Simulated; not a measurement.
# C3Li4, r2SCAN: a self-consistent calculation at fixed positions

Program: an electronic-structure code (development build), plane waves with its own PAW datasets. The cell is a crystal's, with a point defect. It was generated, and needn't be a real material.

## Input

Lengths are in Å, energies in eV and positions fractional. Keys for the starting density, mixing and convergence are left out.

```yaml
crystal:
  lattice:
    - [-1.881925, 2.426398, 2.747044]
    - [3.610829, -0.009102, 5.399347]
    - [1.812555, 2.330624, -2.708518]
  atoms:
    - { symbol: C, position: [0.628565, 0.483618, 0.606063] }
    - { symbol: C, position: [0.877847, 0.033673, 0.917546] }
    - { symbol: C, position: [0.353732, 0.501876, 0.329328] }
    - { symbol: Li, position: [0.617446, 0.11583, 0.361224] }
    - { symbol: Li, position: [0.110999, 0.609957, 0.880726] }
    - { symbol: Li, position: [0.876788, 0.382715, 0.072512] }
    - { symbol: Li, position: [0.378695, 0.895337, 0.579685] }
kpoints:
  mp_grid: { grid: [5, 3, 5], shift: [0.0, 0.0, 0.0] }
magnetization:
  spin_polarized: false
scf:
  occupations: { method: tetrahedron }
  lower_state_search: "off"
hamiltonian:
  pseudopotentials: { kind: paw }
  xc: r2scan
total_charge: 2
basis:
  ecutwfc: 500
```

## Result

- Free energy: -1573.2140 eV per cell, -224.7449 eV per atom (its zero depends on the PAW datasets)
- Valence electrons: 22
- k-points at the start of the run: 38
- Spin: not polarised

Electrons near each atom are the smooth valence density's integral over a sphere (radii in Å: C 1.06, Li 1.40). The spheres may overlap, only waves up to 11 Å⁻¹ are summed, and the values aren't ionic charges.

| Atom | Electrons |
|---|---|
| C 1 | 3.90 |
| C 2 | 2.94 |
| C 3 | 3.92 |
| Li 4 | 2.61 |
| Li 5 | 2.81 |
| Li 6 | 2.95 |
| Li 7 | 2.38 |

Long-wave Fourier components of the smooth valence density, as its integral over the cell times exp(-iG·r), in electrons:

| h k l | d, Å | Re | Im |
|---|---|---|---|
| 0 1 0 | 6.017 | -3.80 | -1.31 |
| 1 0 0 | 3.812 | -1.62 | 1.80 |
| 0 0 1 | 3.692 | -0.94 | 0.49 |
| 1 1 0 | 3.605 | 4.85 | 1.74 |
| 0 1 -1 | 3.549 | 3.20 | -1.91 |
| 1 1 -1 | 3.261 | -3.01 | 0.90 |
| 1 0 -1 | 3.051 | 8.09 | -0.31 |
| 0 2 0 | 3.008 | 7.81 | -0.58 |
| 1 -1 0 | 2.937 | -3.45 | 1.61 |
| 0 1 1 | 2.857 | -2.31 | 0.20 |
| 1 2 -1 | 2.713 | -0.65 | 0.45 |
| 1 2 0 | 2.669 | -1.15 | -0.10 |
| 0 2 -1 | 2.666 | -0.82 | -1.53 |
| 1 -1 -1 | 2.383 | -2.17 | 1.37 |

This state isn't known to be the ground state.
